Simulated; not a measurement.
# IrYb, BLYP +U with spin-orbit coupling: a self-consistent calculation at fixed positions

Program: an electronic-structure code (development build), plane waves with its own PAW datasets. The cell is a known structure type with other elements put in, then strained and with its atoms displaced. It was generated, and needn't be a real material.

## Input

Lengths are in Å, energies in eV and positions fractional. Keys for the starting density, mixing and convergence are left out.

```yaml
crystal:
  lattice:
    - [3.451126, -0.051243, 0.038864]
    - [-0.051243, 3.456612, -0.015909]
    - [0.038864, -0.015909, 3.330138]
  atoms:
    - { symbol: Ir, position: [0.012615, 0.99362, 0.007737] }
    - { symbol: Yb, position: [0.497129, 0.519857, 0.491052] }
kpoints:
  mp_grid: { grid: [5, 5, 5], shift: [0.0, 0.0, 0.0] }
magnetization:
  noncollinear: true
  spin_orbit: true
scf:
  occupations: { method: fermi_dirac }
hamiltonian:
  pseudopotentials: { kind: paw_fr }
  xc: blyp
  hubbard:
    projectors: all-electron-ortho-atomic
    sites: [{ species: Yb, l: f, u_eff: 5.41 }]
basis:
  ecutwfc: 420
```

## Result

- Free energy: -25827.6995 eV per cell, -12913.8498 eV per atom (its zero depends on the PAW datasets)
- Energy extrapolated to zero smearing: -25827.6271 eV per cell
- Valence electrons: 41
- k-points at the start of the run: 63
- Spin: spinor wavefunctions, with every site's spin moment under 0.01 μB

Electrons near each atom are the smooth valence density's integral over a sphere (radii in Å: Ir 1.40, Yb 1.40). The spheres may overlap, only waves up to 11 Å⁻¹ are summed, and the values aren't ionic charges.

| Atom | Electrons |
|---|---|
| Ir 1 | 15.89 |
| Yb 2 | 22.31 |

Eigenvalues of the Hubbard occupation matrices (spin and orbital together):

- Yb 2 4f: 0.91 0.91 0.98 0.98 0.98 0.98 0.99 0.99 1.00 1.00 1.00 1.00 1.00 1.00

Long-wave Fourier components of the smooth valence density, as its integral over the cell times exp(-iG·r), in electrons:

| h k l | d, Å | Re | Im |
|---|---|---|---|
| 0 1 0 | 3.455 | -6.37 | 2.69 |
| 1 0 0 | 3.449 | -6.53 | -1.23 |
| 0 0 1 | 3.329 | -6.47 | -1.53 |
| 1 -1 0 | 2.478 | 22.2 | 1.10 |
| 1 0 1 | 2.423 | 21.9 | 0.06 |
| 0 1 -1 | 2.408 | 21.6 | -1.86 |
| 1 1 0 | 2.406 | 21.7 | -1.80 |
| 0 1 1 | 2.387 | 21.6 | -1.02 |
| 1 0 -1 | 2.369 | 21.4 | -0.76 |
| 1 -1 1 | 2.010 | -6.13 | -3.32 |
| 1 -1 -1 | 1.967 | -6.20 | -1.40 |
| 1 1 1 | 1.959 | -6.23 | 0.11 |
| 1 1 -1 | 1.941 | -6.05 | 1.92 |
| 0 2 0 | 1.728 | 13.7 | -2.11 |

This state isn't known to be the ground state.
